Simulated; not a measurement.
# CNd, PBEsol: a self-consistent calculation at fixed positions

Program: an electronic-structure code (development build), plane waves with its own PAW datasets. The cell is a known structure type with other elements put in, at an estimated volume. It was generated, and needn't be a real material.

## Input

Lengths are in Å, energies in eV and positions fractional. Keys for the starting density, mixing and convergence are left out.

```yaml
crystal:
  lattice:
    - [0.0, 2.72222359, 2.72222359]
    - [2.72222359, 0.0, 2.72222359]
    - [2.72222359, 2.72222359, 0.0]
  atoms:
    - { symbol: C, position: [0.0, 0.0, 0.0] }
    - { symbol: Nd, position: [0.5, 0.5, 0.5] }
kpoints:
  mp_grid: { grid: [6, 6, 6], shift: [0.0, 0.0, 0.0] }
magnetization:
  spin_polarized: false
scf:
  occupations: { method: fermi_dirac }
  lower_state_search: "off"
hamiltonian:
  pseudopotentials: { kind: paw }
  xc: pbesol
basis:
  ecutwfc: 420
```

## Result

- Free energy: -7480.5440 eV per cell, -3740.2720 eV per atom (its zero depends on the PAW datasets)
- Energy extrapolated to zero smearing: -7480.2978 eV per cell
- Valence electrons: 18
- k-points at the start of the run: 16
- Spin: not polarised

Electrons near each atom are the smooth valence density's integral over a sphere (radii in Å: C 1.06, Nd 1.40). The spheres may overlap, only waves up to 11 Å⁻¹ are summed, and the values aren't ionic charges.

| Atom | Electrons |
|---|---|
| C 1 | 3.41 |
| Nd 2 | 11.44 |

Long-wave Fourier components of the smooth valence density, as its integral over the cell times exp(-iG·r), in electrons:

| h k l | d, Å | Re | Im |
|---|---|---|---|
| 0 0 1 | 3.143 | -4.37 | 0.00 |
| 0 1 0 | 3.143 | -4.37 | 0.00 |
| 1 0 0 | 3.143 | -4.37 | 0.00 |
| 1 1 1 | 3.143 | -4.37 | 0.00 |
| 0 1 1 | 2.722 | 7.77 | 0.00 |
| 1 0 1 | 2.722 | 7.77 | 0.00 |
| 1 1 0 | 2.722 | 7.77 | 0.00 |
| 0 1 -1 | 1.925 | 3.76 | 0.00 |
| 1 0 -1 | 1.925 | 3.76 | 0.00 |
| 1 1 2 | 1.925 | 3.76 | 0.00 |
| 1 2 1 | 1.925 | 3.76 | 0.00 |
| 1 -1 0 | 1.925 | 3.76 | 0.00 |
| 2 1 1 | 1.925 | 3.76 | 0.00 |
| 0 1 2 | 1.642 | -1.08 | 0.00 |

This state isn't known to be the ground state.
